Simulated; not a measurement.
# Te4K4F, PBE: a self-consistent calculation at fixed positions

Program: an electronic-structure code (development build), plane waves with its own PAW datasets. The cell is a crystal's, with a point defect. It was generated, and needn't be a real material.

## Input

Lengths are in Å, energies in eV and positions fractional. Keys for the starting density, mixing and convergence are left out.

```yaml
crystal:
  lattice:
    - [5.980231, 0.007858, -0.07298]
    - [-2.98331, 5.106616, 0.072313]
    - [-0.159254, 0.090265, 12.750146]
  atoms:
    - { symbol: Te, position: [0.327033, 0.667483, 0.632736] }
    - { symbol: Te, position: [0.667766, 0.338795, 0.133234] }
    - { symbol: Te, position: [0.335436, 0.654806, 0.865745] }
    - { symbol: Te, position: [0.668627, 0.333568, 0.358073] }
    - { symbol: K, position: [0.32553, 0.663273, 0.252341] }
    - { symbol: K, position: [0.674139, 0.323342, 0.753167] }
    - { symbol: K, position: [0.998124, 0.992981, 0.997713] }
    - { symbol: K, position: [0.004533, 0.005339, 0.500151] }
    - { symbol: F, position: [0.91145, 0.825454, 0.246884] }
kpoints:
  mp_grid: { grid: [4, 4, 2], shift: [0.0, 0.5, 0.5] }
magnetization:
  spin_polarized: false
scf:
  occupations: { method: fermi_dirac }
  lower_state_search: "off"
hamiltonian:
  pseudopotentials: { kind: paw }
  xc: pbe
basis:
  ecutwfc: 420
```

## Result

- Free energy: -34884.9329 eV per cell, -3876.1037 eV per atom (its zero depends on the PAW datasets)
- Energy extrapolated to zero smearing: -34884.8417 eV per cell
- Valence electrons: 107
- k-points at the start of the run: 16
- Spin: not polarised

Electrons near each atom are the smooth valence density's integral over a sphere (radii in Å: Te 1.40, K 1.40, F 0.96). The spheres may overlap, only waves up to 11 Å⁻¹ are summed, and the values aren't ionic charges.

| Atom | Electrons |
|---|---|
| Te 1 | 14.03 |
| Te 2 | 13.98 |
| Te 3 | 14.03 |
| Te 4 | 13.98 |
| K 5 | 7.80 |
| K 6 | 7.80 |
| K 7 | 7.79 |
| K 8 | 7.79 |
| F 9 | 6.60 |

Long-wave Fourier components of the smooth valence density, as its integral over the cell times exp(-iG·r), in electrons:

| h k l | d, Å | Re | Im |
|---|---|---|---|
| 0 0 1 | 12.746 | 0.72 | -7.42 |
| 0 0 2 | 6.373 | -14.3 | 0.17 |
| 1 0 0 | 5.167 | -12.4 | 3.20 |
| 1 -1 0 | 5.154 | -13.5 | -3.02 |
| 0 1 0 | 5.110 | -16.9 | 5.51 |
| 1 -1 -1 | 4.826 | 26.6 | 4.98 |
| 1 0 -1 | 4.813 | -25.3 | 6.61 |
| 0 1 1 | 4.766 | -15.8 | -2.92 |
| 1 0 1 | 4.765 | 24.1 | -4.04 |
| 1 -1 1 | 4.732 | -24.2 | -6.29 |
| 0 1 -1 | 4.720 | 13.8 | 2.30 |
| 0 0 3 | 4.249 | 0.36 | 8.43 |
| 1 -1 -2 | 4.064 | 18.3 | 2.92 |
| 1 0 -2 | 4.042 | 15.9 | -3.76 |

This state isn't known to be the ground state.
